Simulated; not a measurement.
# CsHgNi3, r2SCAN: a self-consistent calculation at fixed positions

Program: an electronic-structure code (development build), plane waves with its own PAW datasets. The cell is a known structure type with other elements put in, at an estimated volume. It was generated, and needn't be a real material.

## Input

Lengths are in Å, energies in eV and positions fractional. Keys for the starting density, mixing and convergence are left out.

```yaml
crystal:
  lattice:
    - [4.757316, 0.0, 0.0]
    - [0.0, 4.757316, 0.0]
    - [0.0, 0.0, 4.757316]
  atoms:
    - { symbol: Cs, position: [0.0, 0.0, 0.0] }
    - { symbol: Hg, position: [0.5, 0.5, 0.5] }
    - { symbol: Ni, position: [0.0, 0.5, 0.5] }
    - { symbol: Ni, position: [0.5, 0.0, 0.5] }
    - { symbol: Ni, position: [0.5, 0.5, 0.0] }
kpoints:
  mp_grid: { grid: [4, 4, 4], shift: [0.5, 0.5, 0.5] }
magnetization:
  spin_polarized: false
scf:
  occupations: { method: fermi_dirac }
  lower_state_search: "off"
hamiltonian:
  pseudopotentials: { kind: paw }
  xc: r2scan
basis:
  ecutwfc: 500
```

## Result

- Free energy: -37043.8536 eV per cell, -7408.7707 eV per atom (its zero depends on the PAW datasets)
- Energy extrapolated to zero smearing: -37043.7632 eV per cell
- Valence electrons: 83
- k-points at the start of the run: 4
- Spin: not polarised

Electrons near each atom are the smooth valence density's integral over a sphere (radii in Å: Cs 1.40, Hg 1.40, Ni 1.38). The spheres may overlap, only waves up to 11 Å⁻¹ are summed, and the values aren't ionic charges.

| Atom | Electrons |
|---|---|
| Cs 1 | 6.69 |
| Hg 2 | 19.17 |
| Ni 3 | 17.49 |
| Ni 4 | 17.49 |
| Ni 5 | 17.49 |

Long-wave Fourier components of the smooth valence density, as its integral over the cell times exp(-iG·r), in electrons:

| h k l | d, Å | Re | Im |
|---|---|---|---|
| 0 0 1 | 4.757 | -26.7 | 0.00 |
| 0 1 0 | 4.757 | -26.7 | 0.00 |
| 1 0 0 | 4.757 | -26.7 | 0.00 |
| 0 1 1 | 3.364 | 2.91 | 0.00 |
| 0 1 -1 | 3.364 | 2.91 | 0.00 |
| 1 0 1 | 3.364 | 2.91 | 0.00 |
| 1 0 -1 | 3.364 | 2.91 | 0.00 |
| 1 1 0 | 3.364 | 2.91 | 0.00 |
| 1 -1 0 | 3.364 | 2.91 | 0.00 |
| 1 1 1 | 2.747 | 30.1 | 0.00 |
| 1 1 -1 | 2.747 | 30.1 | 0.00 |
| 1 -1 1 | 2.747 | 30.1 | 0.00 |
| 1 -1 -1 | 2.747 | 30.1 | 0.00 |
| 0 0 2 | 2.379 | 47.3 | 0.00 |

This state isn't known to be the ground state.
